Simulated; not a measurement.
# Pt4Zn2Cd, a composed functional: a self-consistent calculation at fixed positions

Program: an electronic-structure code (development build), plane waves with its own PAW datasets. The cell is a crystal's, with a point defect. It was generated, and needn't be a real material.

## Input

Lengths are in Å, energies in eV and positions fractional. Keys for the starting density, mixing and convergence are left out.

```yaml
crystal:
  lattice:
    - [5.709538, 0.034717, -0.019468]
    - [0.017358, 2.846108, 0.004811]
    - [-0.024301, 0.012012, 7.142581]
  atoms:
    - { symbol: Pt, position: [0.284797, 0.461149, 0.252507] }
    - { symbol: Pt, position: [0.751224, 0.452357, 0.225738] }
    - { symbol: Pt, position: [0.229134, 0.49988, 0.801588] }
    - { symbol: Pt, position: [0.761081, 0.441886, 0.766796] }
    - { symbol: Zn, position: [0.93476, 0.92997, 0.999507] }
    - { symbol: Zn, position: [0.467668, 0.946851, 0.978718] }
    - { symbol: Cd, position: [0.037367, 0.973013, 0.481484] }
kpoints:
  mp_grid: { grid: [3, 6, 3], shift: [0.5, 0.0, 0.5] }
magnetization:
  spin_polarized: false
scf:
  occupations: { method: fermi_dirac }
  lower_state_search: "off"
hamiltonian:
  pseudopotentials: { kind: paw }
  xc: { exchange: b88, correlation: lyp }
basis:
  ecutwfc: 420
```

## Result

- Free energy: -65123.2623 eV per cell, -9303.3232 eV per atom (its zero depends on the PAW datasets)
- Energy extrapolated to zero smearing: -65123.2148 eV per cell
- Valence electrons: 116
- k-points at the start of the run: 28
- Spin: not polarised

Electrons near each atom are the smooth valence density's integral over a sphere (radii in Å: Pt 1.40, Zn 1.40, Cd 1.40). The spheres may overlap, only waves up to 11 Å⁻¹ are summed, and the values aren't ionic charges.

| Atom | Electrons |
|---|---|
| Pt 1 | 17.09 |
| Pt 2 | 17.10 |
| Pt 3 | 17.21 |
| Pt 4 | 17.11 |
| Zn 5 | 12.06 |
| Zn 6 | 11.94 |
| Cd 7 | 19.02 |

Long-wave Fourier components of the smooth valence density, as its integral over the cell times exp(-iG·r), in electrons:

| h k l | d, Å | Re | Im |
|---|---|---|---|
| 0 0 1 | 7.142 | 12.9 | -1.38 |
| 1 0 0 | 5.709 | 16.3 | -1.56 |
| 1 0 -1 | 4.474 | -14.8 | 2.62 |
| 1 0 1 | 4.445 | -16.3 | 7.72 |
| 0 0 2 | 3.571 | -14.0 | 12.8 |
| 1 0 -2 | 3.037 | 3.84 | -4.94 |
| 1 0 2 | 3.018 | 21.9 | -1.29 |
| 2 0 0 | 2.855 | -15.3 | 6.78 |
| 0 1 0 | 2.846 | -12.0 | -0.85 |
| 2 0 -1 | 2.657 | -7.92 | 14.0 |
| 0 1 1 | 2.647 | -4.71 | 3.03 |
| 2 0 1 | 2.644 | 0.33 | 13.3 |
| 0 1 -1 | 2.641 | -1.06 | 3.10 |
| 1 1 0 | 2.559 | 14.2 | 1.76 |

This state isn't known to be the ground state.
